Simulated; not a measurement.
# Au3Lu, r2SCAN with spin-orbit coupling: a self-consistent calculation at fixed positions

Program: an electronic-structure code (development build), plane waves with its own PAW datasets. The cell is a known structure type with other elements put in, at an estimated volume. It was generated, and needn't be a real material.

## Input

Lengths are in Å, energies in eV and positions fractional. Keys for the starting density, mixing and convergence are left out.

```yaml
crystal:
  lattice:
    - [4.328056, 0.0, 0.0]
    - [0.0, 4.328056, 0.0]
    - [0.0, 0.0, 4.328056]
  atoms:
    - { symbol: Au, position: [0.0, 0.5, 0.5] }
    - { symbol: Au, position: [0.5, 0.0, 0.5] }
    - { symbol: Au, position: [0.5, 0.5, 0.0] }
    - { symbol: Lu, position: [0.0, 0.0, 0.0] }
kpoints:
  mp_grid: { grid: [4, 4, 4], shift: [0.5, 0.5, 0.5] }
magnetization:
  noncollinear: true
  spin_orbit: true
scf:
  occupations: { method: fermi_dirac }
hamiltonian:
  pseudopotentials: { kind: paw_fr }
  xc: r2scan
basis:
  ecutwfc: 500
```

## Result

- Free energy: -54136.5447 eV per cell, -13534.1362 eV per atom (its zero depends on the PAW datasets)
- Energy extrapolated to zero smearing: -54136.4868 eV per cell
- Valence electrons: 82
- k-points at the start of the run: 4
- Spin: spinor wavefunctions, with every site's spin moment under 0.01 μB

Electrons near each atom are the smooth valence density's integral over a sphere (radii in Å: Au 1.40, Lu 1.40). The spheres may overlap, only waves up to 11 Å⁻¹ are summed, and the values aren't ionic charges.

| Atom | Electrons |
|---|---|
| Au 1 | 17.83 |
| Au 2 | 17.83 |
| Au 3 | 17.83 |
| Lu 4 | 22.76 |

Long-wave Fourier components of the smooth valence density, as its integral over the cell times exp(-iG·r), in electrons:

| h k l | d, Å | Re | Im |
|---|---|---|---|
| 0 0 1 | 4.328 | 5.32 | 0.00 |
| 0 1 0 | 4.328 | 5.32 | 0.00 |
| 1 0 0 | 4.328 | 5.32 | 0.00 |
| 0 1 1 | 3.060 | 5.39 | 0.00 |
| 0 1 -1 | 3.060 | 5.39 | 0.00 |
| 1 0 1 | 3.060 | 5.39 | 0.00 |
| 1 0 -1 | 3.060 | 5.39 | 0.00 |
| 1 1 0 | 3.060 | 5.39 | 0.00 |
| 1 -1 0 | 3.060 | 5.39 | 0.00 |
| 1 1 1 | 2.499 | 44.2 | 0.00 |
| 1 1 -1 | 2.499 | 44.2 | 0.00 |
| 1 -1 1 | 2.499 | 44.2 | 0.00 |
| 1 -1 -1 | 2.499 | 44.2 | 0.00 |
| 0 0 2 | 2.164 | 37.5 | 0.00 |

This state isn't known to be the ground state.
